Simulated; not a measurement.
# Ga, a composed functional: a self-consistent calculation at fixed positions

Program: an electronic-structure code (development build), plane waves with its own PAW datasets. The system is an isolated atom, molecule or cluster in a periodic box.

## Input

Lengths are in Å, energies in eV and positions fractional. Keys for the starting density, mixing and convergence are left out.

```yaml
crystal:
  lattice:
    - [10.46659, 0.0, 0.0]
    - [0.0, 10.359329, 0.0]
    - [0.0, 0.0, 9.403972]
  atoms:
    - { symbol: Ga, position: [0.878919, 0.704949, 0.433691] }
kpoints:
  mp_grid: { grid: [1, 1, 1], shift: [0.0, 0.0, 0.0] }
magnetization:
  spin_polarized: false
scf:
  occupations: { method: fermi_dirac }
  lower_state_search: "off"
hamiltonian:
  pseudopotentials: { kind: paw }
  xc: { exchange: { b88: 0.7, rpbe: 0.3 }, correlation: pbe }
basis:
  ecutwfc: 420
```

## Result

- Free energy: -3788.9847 eV per cell, -3788.9847 eV per atom (its zero depends on the PAW datasets)
- Energy extrapolated to zero smearing: -3788.8496 eV per cell
- Valence electrons: 13
- k-points at the start of the run: 1
- Spin: not polarised

Electrons near each atom are the smooth valence density's integral over a sphere (radii in Å: Ga 1.40). The spheres may overlap, only waves up to 11 Å⁻¹ are summed, and the values aren't ionic charges.

| Atom | Electrons |
|---|---|
| Ga 1 | 11.49 |

Long-wave Fourier components of the smooth valence density, as its integral over the cell times exp(-iG·r), in electrons:

| h k l | d, Å | Re | Im |
|---|---|---|---|
| 1 0 0 | 10.467 | 9.02 | 8.58 |
| 0 1 0 | 10.359 | -3.47 | 11.9 |
| 0 0 1 | 9.404 | -11.3 | -4.99 |
| 1 1 0 | 7.363 | -10.3 | 6.01 |
| 1 -1 0 | 7.363 | 5.50 | -10.6 |
| 1 0 1 | 6.995 | -4.55 | -11.0 |
| 1 0 -1 | 6.995 | -11.2 | -4.01 |
| 0 1 1 | 6.963 | 7.64 | -9.07 |
| 0 1 -1 | 6.963 | -1.58 | -11.7 |
| 1 1 1 | 5.797 | 11.4 | -1.26 |
| 1 1 -1 | 5.797 | 6.72 | -9.27 |
| 1 -1 1 | 5.797 | -8.93 | 7.16 |
| 1 -1 -1 | 5.797 | -0.70 | 11.4 |
| 2 0 0 | 5.233 | 0.55 | 11.1 |

This state isn't known to be the ground state.
